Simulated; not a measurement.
# Ag2CaSe2, HSE06: a self-consistent calculation at fixed positions

Program: an electronic-structure code (development build), plane waves with its own PAW datasets. The cell is a known structure type with other elements put in, then strained and with its atoms displaced. It was generated, and needn't be a real material.

## Input

Lengths are in Å, energies in eV and positions fractional. Keys for the starting density, mixing and convergence are left out.

```yaml
crystal:
  lattice:
    - [2.149304, 3.636477, 0.00414]
    - [-2.067091, 3.589011, -0.051646]
    - [0.092359, -0.045409, 7.000691]
  atoms:
    - { symbol: Ag, position: [0.346063, 0.301029, 0.361456] }
    - { symbol: Ag, position: [0.640153, 0.665561, 0.652571] }
    - { symbol: Ca, position: [0.984248, 0.014541, 0.973903] }
    - { symbol: Se, position: [0.361976, 0.428718, 0.747844] }
    - { symbol: Se, position: [0.664234, 0.640094, 0.28878] }
kpoints:
  mp_grid: { grid: [3, 3, 2], shift: [0, 0, 0] }
magnetization:
  spin_polarized: false
scf:
  occupations: { method: fermi_dirac, width: 0.0125 }
hamiltonian:
  pseudopotentials: { kind: paw }
  xc: hse06
basis:
  ecutwfc: 420
```

## Result

The hybrid ran on the mesh above. Its free energy and density were then corrected to a 5×5×3 mesh, by adding the change that a PBE run showed between the two meshes.

- Free energy: -27947.6255 eV per cell, -5589.5251 eV per atom (its zero depends on the PAW datasets)
- Valence electrons: 80
- k-points at the start of the run: 10
- Spin: not polarised

Electrons near each atom are the smooth valence density's integral over a sphere (radii in Å: Ag 1.40, Ca 1.40, Se 1.40). The spheres may overlap, only waves up to 11 Å⁻¹ are summed, and the values aren't ionic charges.

| Atom | Electrons |
|---|---|
| Ag 1 | 18.32 |
| Ag 2 | 18.71 |
| Ca 3 | 8.43 |
| Se 4 | 15.98 |
| Se 5 | 15.36 |

Long-wave Fourier components of the smooth valence density, as its integral over the cell times exp(-iG·r), in electrons:

| h k l | d, Å | Re | Im |
|---|---|---|---|
| 0 0 1 | 6.998 | -16.5 | 2.73 |
| 1 0 0 | 3.677 | -25.1 | 1.00 |
| 1 1 0 | 3.612 | -7.96 | -1.59 |
| 0 1 0 | 3.604 | -24.0 | 2.24 |
| 0 0 2 | 3.499 | -23.8 | 8.04 |
| 1 0 1 | 3.277 | 18.6 | -2.40 |
| 0 1 -1 | 3.244 | 19.7 | 3.60 |
| 1 0 -1 | 3.233 | 15.6 | 1.43 |
| 1 1 -1 | 3.227 | 17.7 | -7.18 |
| 1 1 1 | 3.192 | 11.2 | 12.8 |
| 0 1 1 | 3.167 | 8.59 | -5.53 |
| 1 0 2 | 2.556 | 31.6 | -1.04 |
| 0 1 -2 | 2.549 | 5.38 | -5.04 |
| 1 1 -2 | 2.530 | 21.4 | 3.76 |

This state isn't known to be the ground state.
